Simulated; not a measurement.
# Ca6Sn2H4, r2SCAN: a self-consistent calculation at fixed positions

Program: an electronic-structure code (development build), plane waves with its own PAW datasets. The cell is a crystal's, with a point defect. It was generated, and needn't be a real material.

## Input

Lengths are in Å, energies in eV and positions fractional. Keys for the starting density, mixing and convergence are left out.

```yaml
crystal:
  lattice:
    - [4.578231, 5.676742, -0.040298]
    - [4.486877, -5.605512, 0.149205]
    - [-0.064121, 0.086994, -5.283465]
  atoms:
    - { symbol: Ca, position: [0.69263, 0.30311, 0.739281] }
    - { symbol: Sn, position: [0.30098, 0.68675, 0.25616] }
    - { symbol: Ca, position: [0.127711, 0.896731, 0.74999] }
    - { symbol: Ca, position: [0.878015, 0.105903, 0.245368] }
    - { symbol: Ca, position: [0.607293, 0.808477, 0.747088] }
    - { symbol: Ca, position: [0.389921, 0.168208, 0.229191] }
    - { symbol: Sn, position: [0.809474, 0.57021, 0.259377] }
    - { symbol: Ca, position: [0.200038, 0.414415, 0.761967] }
    - { symbol: H, position: [0.143561, 0.133347, 0.017663] }
    - { symbol: H, position: [0.848972, 0.840359, 0.48293] }
    - { symbol: H, position: [0.856455, 0.842754, 0.993743] }
    - { symbol: H, position: [0.14188, 0.147693, 0.496349] }
kpoints:
  mp_grid: { grid: [3, 3, 4], shift: [0.0, 0.0, 0.5] }
magnetization:
  spin_polarized: false
scf:
  occupations: { method: fermi_dirac }
  lower_state_search: "off"
hamiltonian:
  pseudopotentials: { kind: paw }
  xc: r2scan
basis:
  ecutwfc: 500
```

## Result

- Free energy: -23074.8079 eV per cell, -1922.9007 eV per atom (its zero depends on the PAW datasets)
- Energy extrapolated to zero smearing: -23074.7101 eV per cell
- Valence electrons: 92
- k-points at the start of the run: 18
- Spin: not polarised

Electrons near each atom are the smooth valence density's integral over a sphere (radii in Å: Ca 1.40, Sn 1.40, H 0.66). The spheres may overlap, only waves up to 11 Å⁻¹ are summed, and the values aren't ionic charges.

| Atom | Electrons |
|---|---|
| Ca 1 | 8.43 |
| Sn 2 | 12.23 |
| Ca 3 | 8.44 |
| Ca 4 | 8.47 |
| Ca 5 | 8.42 |
| Ca 6 | 8.45 |
| Sn 7 | 12.14 |
| Ca 8 | 8.40 |
| H 9 | 0.70 |
| H 10 | 0.65 |
| H 11 | 0.66 |
| H 12 | 0.68 |

Long-wave Fourier components of the smooth valence density, as its integral over the cell times exp(-iG·r), in electrons:

| h k l | d, Å | Re | Im |
|---|---|---|---|
| 1 0 0 | 7.122 | 1.40 | -0.75 |
| 0 1 0 | 7.007 | -2.94 | 4.81 |
| 1 -1 0 | 5.638 | -2.79 | -1.69 |
| 0 0 1 | 5.280 | 0.08 | -7.46 |
| 1 1 0 | 4.531 | 5.15 | -3.10 |
| 0 1 -1 | 4.300 | -1.81 | -5.79 |
| 1 0 1 | 4.245 | 0.73 | -2.86 |
| 1 0 -1 | 4.238 | -1.09 | -0.45 |
| 0 1 1 | 4.138 | 3.89 | 2.82 |
| 1 -1 1 | 3.920 | -4.28 | 4.05 |
| 1 -1 -1 | 3.791 | 5.91 | -3.55 |
| 2 0 0 | 3.561 | -22.6 | 4.13 |
| 0 2 0 | 3.504 | -7.93 | -5.80 |
| 2 -1 0 | 3.493 | 13.1 | 0.08 |

This state isn't known to be the ground state.
